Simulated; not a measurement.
# BNi2Ge2, r2SCAN0: a self-consistent calculation at fixed positions

Program: an electronic-structure code (development build), plane waves with its own PAW datasets. The cell is a known structure type with other elements put in, then strained and with its atoms displaced. It was generated, and needn't be a real material.

## Input

Lengths are in Å, energies in eV and positions fractional. Keys for the starting density, mixing and convergence are left out.

```yaml
crystal:
  lattice:
    - [-0.013298, 3.653901, -0.01785]
    - [3.619671, -0.013298, 0.009747]
    - [1.790332, 1.843845, -4.779671]
  atoms:
    - { symbol: B, position: [0.000516, 0.994365, 0.998479] }
    - { symbol: Ni, position: [0.752243, 0.270752, 0.498263] }
    - { symbol: Ni, position: [0.254358, 0.745459, 0.500254] }
    - { symbol: Ge, position: [0.337922, 0.344508, 0.321887] }
    - { symbol: Ge, position: [0.663906, 0.663755, 0.677515] }
kpoints:
  mp_grid: { grid: [3, 3, 2], shift: [0, 0, 0] }
magnetization:
  spin_polarized: false
scf:
  occupations: { method: methfessel_paxton, width: 0.0314 }
hamiltonian:
  pseudopotentials: { kind: paw }
  xc: r2scan0
basis:
  ecutwfc: 500
```

## Result

The hybrid ran on the mesh above. Its free energy and density were then corrected to a 5×5×4 mesh, by adding the change that an r2SCAN run showed between the two meshes.

- Free energy: -20435.6264 eV per cell, -4087.1253 eV per atom (its zero depends on the PAW datasets)
- Valence electrons: 67
- k-points at the start of the run: 10
- Spin: not polarised

Electrons near each atom are the smooth valence density's integral over a sphere (radii in Å: B 1.15, Ni 1.38, Ge 1.40). The spheres may overlap, only waves up to 11 Å⁻¹ are summed, and the values aren't ionic charges.

| Atom | Electrons |
|---|---|
| B 1 | 1.99 |
| Ni 2 | 19.46 |
| Ni 3 | 19.46 |
| Ge 4 | 14.58 |
| Ge 5 | 14.58 |

Long-wave Fourier components of the smooth valence density, as its integral over the cell times exp(-iG·r), in electrons:

| h k l | d, Å | Re | Im |
|---|---|---|---|
| 0 0 1 | 4.775 | -40.3 | -0.15 |
| 1 0 1 | 3.424 | -9.33 | 0.04 |
| 1 0 0 | 3.401 | -9.44 | 0.06 |
| 0 1 0 | 3.391 | -11.9 | 0.45 |
| 0 1 1 | 3.379 | -7.14 | 0.22 |
| 1 -1 0 | 2.581 | -6.84 | -0.44 |
| 1 1 1 | 2.562 | -6.80 | 1.20 |
| 1 0 2 | 2.412 | 17.0 | -0.02 |
| 0 1 -1 | 2.397 | 19.5 | -0.56 |
| 1 0 -1 | 2.389 | 17.4 | -0.14 |
| 0 0 2 | 2.388 | 14.7 | 0.20 |
| 0 1 2 | 2.384 | 15.7 | -0.27 |
| 1 -1 1 | 2.281 | 17.0 | 0.65 |
| 1 1 2 | 2.261 | 16.6 | -1.23 |

This state isn't known to be the ground state.
